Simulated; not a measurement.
# F6NaMnCs2, PBE: a self-consistent calculation at fixed positions

Program: an electronic-structure code (development build), plane waves with its own PAW datasets. The cell matches entry 1535062 of the Crystallography Open Database, at 0.985 times its volume per atom.

## Input

Lengths are in Å, energies in eV and positions fractional. Keys for the starting density, mixing and convergence are left out.

```yaml
crystal:
  lattice:
    - [0.0, 4.358495, 4.358495]
    - [4.358495, 0.0, 4.358495]
    - [4.358495, 4.358495, 0.0]
  atoms:
    - { symbol: F, position: [0.785, 0.215, 0.215] }
    - { symbol: F, position: [0.215, 0.785, 0.215] }
    - { symbol: F, position: [0.215, 0.785, 0.785] }
    - { symbol: F, position: [0.785, 0.215, 0.785] }
    - { symbol: F, position: [0.215, 0.215, 0.785] }
    - { symbol: F, position: [0.785, 0.785, 0.215] }
    - { symbol: Na, position: [0.5, 0.5, 0.5] }
    - { symbol: Mn, position: [0.0, 0.0, 0.0] }
    - { symbol: Cs, position: [0.25, 0.25, 0.25] }
    - { symbol: Cs, position: [0.75, 0.75, 0.75] }
kpoints:
  mp_grid: { grid: [4, 4, 4], shift: [0.0, 0.0, 0.0] }
magnetization:
  spin_polarized: false
scf:
  occupations: { method: gaussian, width: 0.0645 }
  lower_state_search: "off"
hamiltonian:
  pseudopotentials: { kind: paw }
  xc: pbe
basis:
  ecutwfc: 420
```

## Result

- Free energy: -21585.3684 eV per cell, -2158.5368 eV per atom (its zero depends on the PAW datasets)
- Energy extrapolated to zero smearing: -21585.3239 eV per cell
- Valence electrons: 84
- k-points at the start of the run: 8
- Spin: not polarised

Electrons near each atom are the smooth valence density's integral over a sphere (radii in Å: F 0.96, Na 1.40, Mn 1.40, Cs 1.40). The spheres may overlap, only waves up to 11 Å⁻¹ are summed, and the values aren't ionic charges.

| Atom | Electrons |
|---|---|
| F 1 | 6.72 |
| F 2 | 6.72 |
| F 3 | 6.72 |
| F 4 | 6.72 |
| F 5 | 6.72 |
| F 6 | 6.72 |
| Na 7 | 8.19 |
| Mn 8 | 15.90 |
| Cs 9 | 6.71 |
| Cs 10 | 6.71 |

Long-wave Fourier components of the smooth valence density, as its integral over the cell times exp(-iG·r), in electrons:

| h k l | d, Å | Re | Im |
|---|---|---|---|
| 0 0 1 | 5.033 | 13.5 | 0.00 |
| 0 1 0 | 5.033 | 13.5 | 0.00 |
| 1 0 0 | 5.033 | 13.5 | 0.00 |
| 1 1 1 | 5.033 | 13.5 | 0.00 |
| 0 1 1 | 4.359 | 23.1 | 0.00 |
| 1 0 1 | 4.359 | 23.1 | 0.00 |
| 1 1 0 | 4.359 | 23.1 | 0.00 |
| 1 2 1 | 3.082 | 14.3 | 0.00 |
| 2 1 1 | 3.082 | 14.3 | 0.00 |
| 0 1 -1 | 3.082 | 14.3 | 0.00 |
| 1 0 -1 | 3.082 | 14.3 | 0.00 |
| 1 1 2 | 3.082 | 14.3 | 0.00 |
| 1 -1 0 | 3.082 | 14.3 | 0.00 |
| 0 1 2 | 2.628 | 1.33 | 0.00 |

This state isn't known to be the ground state.
